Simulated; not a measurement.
# Mg4Sb4Eu2, r2SCAN: a self-consistent calculation at fixed positions

Program: an electronic-structure code (development build), plane waves with its own PAW datasets. The cell is strained, with displaced atoms. It was generated, and needn't be a real material.

## Input

Lengths are in Å, energies in eV and positions fractional. Keys for the starting density, mixing and convergence are left out.

```yaml
crystal:
  lattice:
    - [7.113538, 4.217655, 0.064111]
    - [-2.329885, 4.14613, 0.019582]
    - [4.75834, 0.094108, 7.664959]
  atoms:
    - { symbol: Mg, position: [0.354206, 0.315705, 0.62579] }
    - { symbol: Mg, position: [0.859975, 0.812227, 0.628432] }
    - { symbol: Mg, position: [0.145849, 0.182954, 0.370372] }
    - { symbol: Mg, position: [0.648096, 0.669025, 0.365481] }
    - { symbol: Sb, position: [0.467058, 0.87411, 0.7476] }
    - { symbol: Sb, position: [0.951087, 0.370505, 0.749739] }
    - { symbol: Sb, position: [0.038229, 0.626409, 0.255847] }
    - { symbol: Sb, position: [0.545202, 0.131448, 0.249929] }
    - { symbol: Eu, position: [0.99698, 0.0037, 0.001019] }
    - { symbol: Eu, position: [0.496314, 0.507689, 0.003388] }
kpoints:
  mp_grid: { grid: [3, 4, 3], shift: [0.0, 0.5, 0.0] }
magnetization:
  spin_polarized: false
scf:
  occupations: { method: gaussian, width: 0.0309 }
  lower_state_search: standard
hamiltonian:
  pseudopotentials: { kind: paw }
  xc: r2scan
basis:
  ecutwfc: 500
```

## Result

- Free energy: -51255.9565 eV per cell, -5125.5957 eV per atom (its zero depends on the PAW datasets)
- Energy extrapolated to zero smearing: -51255.9469 eV per cell
- Valence electrons: 134
- k-points at the start of the run: 18
- Spin: not polarised

Electrons near each atom are the smooth valence density's integral over a sphere (radii in Å: Mg 1.40, Sb 1.40, Eu 1.40). The spheres may overlap, only waves up to 11 Å⁻¹ are summed, and the values aren't ionic charges.

| Atom | Electrons |
|---|---|
| Mg 1 | 8.81 |
| Mg 2 | 8.87 |
| Mg 3 | 8.84 |
| Mg 4 | 8.85 |
| Sb 5 | 13.25 |
| Sb 6 | 13.27 |
| Sb 7 | 13.28 |
| Sb 8 | 13.28 |
| Eu 9 | 14.68 |
| Eu 10 | 14.68 |

Long-wave Fourier components of the smooth valence density, as its integral over the cell times exp(-iG·r), in electrons:

| h k l | d, Å | Re | Im |
|---|---|---|---|
| 0 0 1 | 7.642 | 4.25 | -0.79 |
| 1 0 1 | 7.319 | -1.09 | 0.44 |
| 1 0 0 | 7.224 | 0.17 | 1.71 |
| 0 1 0 | 4.550 | -0.89 | -0.38 |
| 0 1 -1 | 4.530 | 1.00 | -0.80 |
| 1 0 2 | 4.368 | 0.25 | -0.87 |
| 1 0 -1 | 4.307 | -0.15 | 0.35 |
| 1 1 0 | 4.163 | -12.1 | -0.46 |
| 2 0 1 | 4.133 | -15.5 | 1.02 |
| 1 -1 1 | 4.081 | -14.6 | 1.58 |
| 0 0 2 | 3.821 | -21.4 | -0.29 |
| 1 1 1 | 3.679 | 49.2 | -1.42 |
| 2 0 2 | 3.660 | 17.0 | 1.06 |
| 1 1 -1 | 3.633 | 15.7 | 0.11 |

This state isn't known to be the ground state.
